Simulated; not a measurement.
# YCu2, HSE06: a self-consistent calculation at fixed positions

Program: an electronic-structure code (development build), plane waves with its own PAW datasets. The cell is a known structure type with other elements put in, at an estimated volume. It was generated, and needn't be a real material.

## Input

Lengths are in Å, energies in eV and positions fractional. Keys for the starting density, mixing and convergence are left out.

```yaml
crystal:
  lattice:
    - [4.261198, 0.0, 0.0]
    - [-2.130599, 3.690308, 0.0]
    - [0.0, 0.0, 3.158163]
  atoms:
    - { symbol: "Y", position: [0.0, 0.0, 0.0] }
    - { symbol: Cu, position: [0.3333, 0.6667, 0.5] }
    - { symbol: Cu, position: [0.6666, 0.3333, 0.5] }
kpoints:
  mp_grid: { grid: [3, 3, 4], shift: [0, 0, 0] }
magnetization:
  spin_polarized: false
scf:
  occupations: { method: cold, width: 0.0123 }
hamiltonian:
  pseudopotentials: { kind: paw }
  xc: hse06
basis:
  ecutwfc: 420
```

## Result

The hybrid ran on the mesh above. Its free energy and density were then corrected to a 5×5×6 mesh, by adding the change that a PBE run showed between the two meshes.

- Free energy: -17099.9460 eV per cell, -5699.9820 eV per atom (its zero depends on the PAW datasets)
- Valence electrons: 49
- k-points at the start of the run: 12
- Spin: not polarised

Electrons near each atom are the smooth valence density's integral over a sphere (radii in Å: Y 1.40, Cu 1.40). The spheres may overlap, only waves up to 11 Å⁻¹ are summed, and the values aren't ionic charges.

| Atom | Electrons |
|---|---|
| Y 1 | 8.90 |
| Cu 2 | 18.78 |
| Cu 3 | 18.78 |

Long-wave Fourier components of the smooth valence density, as the integral over the cell of the density times exp(-iG·r), in electrons:

| h k l | d, Å | Re | Im |
|---|---|---|---|
| 0 1 0 | 3.690 | -9.39 | 0.00 |
| 1 0 0 | 3.690 | -9.40 | -0.01 |
| 1 -1 0 | 3.690 | -9.40 | -0.01 |
| 0 0 1 | 3.158 | -24.5 | 0.00 |
| 0 1 1 | 2.399 | 16.9 | 0.00 |
| 0 1 -1 | 2.399 | 16.9 | 0.00 |
| 1 0 1 | 2.399 | 16.9 | 0.00 |
| 1 0 -1 | 2.399 | 16.9 | 0.00 |
| 1 -1 1 | 2.399 | 16.9 | 0.00 |
| 1 -1 -1 | 2.399 | 16.9 | 0.00 |
| 1 1 0 | 2.131 | 27.0 | 0.01 |
| 1 -2 0 | 2.131 | 27.0 | 0.01 |
| 2 -1 0 | 2.131 | 27.1 | 0.01 |
| 0 2 0 | 1.845 | -8.28 | 0.00 |

This state isn't known to be the ground state.
